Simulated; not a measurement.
# In2ZnGeS4, a composed functional: a self-consistent calculation at fixed positions

Program: an electronic-structure code (development build), plane waves with its own PAW datasets. The cell is a known structure type with other elements put in, at an estimated volume. It was generated, and needn't be a real material.

## Input

Lengths are in Å, energies in eV and positions fractional. Keys for the starting density, mixing and convergence are left out.

```yaml
crystal:
  lattice:
    - [0.0, 5.700412, 0.0]
    - [5.700412, 0.0, 0.0]
    - [2.850206, 2.850206, -5.690552]
  atoms:
    - { symbol: In, position: [0.0, 0.0, 0.0] }
    - { symbol: In, position: [0.75, 0.25, 0.5] }
    - { symbol: Zn, position: [0.25, 0.75, 0.5] }
    - { symbol: Ge, position: [0.5, 0.5, 0.0] }
    - { symbol: S, position: [0.37161, 0.88441, 0.74358] }
    - { symbol: S, position: [0.11559, 0.11519, 0.25642] }
    - { symbol: S, position: [0.88481, 0.37201, 0.74358] }
    - { symbol: S, position: [0.62799, 0.62839, 0.25642] }
kpoints:
  mp_grid: { grid: [2, 2, 2], shift: [0, 0, 0] }
magnetization:
  spin_polarized: false
scf:
  occupations: { method: gaussian, width: 0.1886 }
hamiltonian:
  pseudopotentials: { kind: paw }
  xc: { preset: r2scan0, exx: 0.283 }
basis:
  ecutwfc: 500
```

## Result

The hybrid ran on the mesh above. Its free energy and density were then corrected to a 4×4×3 mesh, by adding the change that an r2SCAN run showed between the two meshes.

- Free energy: -22472.1474 eV per cell, -2809.0184 eV per atom (its zero depends on the PAW datasets)
- Valence electrons: 76
- k-points at the start of the run: 4
- Spin: not polarised

Electrons near each atom are the smooth valence density's integral over a sphere (radii in Å: In 1.40, Zn 1.40, Ge 1.40, S 1.32). The spheres may overlap, only waves up to 11 Å⁻¹ are summed, and the values aren't ionic charges.

| Atom | Electrons |
|---|---|
| In 1 | 11.58 |
| In 2 | 11.59 |
| Zn 3 | 11.14 |
| Ge 4 | 12.70 |
| S 5 | 5.46 |
| S 6 | 5.46 |
| S 7 | 5.46 |
| S 8 | 5.46 |

Long-wave Fourier components of the smooth valence density, as its integral over the cell times exp(-iG·r), in electrons:

| h k l | d, Å | Re | Im |
|---|---|---|---|
| 0 0 1 | 5.691 | 0.86 | 0.00 |
| 0 1 0 | 5.097 | -1.07 | -0.03 |
| 0 1 1 | 5.097 | -1.07 | 0.03 |
| 1 0 0 | 5.097 | -1.07 | 0.02 |
| 1 0 1 | 5.097 | -1.07 | -0.03 |
| 1 1 1 | 4.031 | 1.53 | 0.00 |
| 1 -1 0 | 4.031 | 1.53 | 0.00 |
| 1 1 0 | 3.289 | 35.0 | -12.2 |
| 1 1 2 | 3.289 | 35.0 | 12.2 |
| 1 -1 1 | 3.289 | 35.0 | -12.2 |
| 1 -1 -1 | 3.289 | 35.0 | 12.2 |
| 0 1 2 | 3.158 | -2.44 | 0.78 |
| 0 1 -1 | 3.158 | -2.44 | -0.77 |
| 1 0 2 | 3.158 | -2.44 | -0.78 |

This state isn't known to be the ground state.
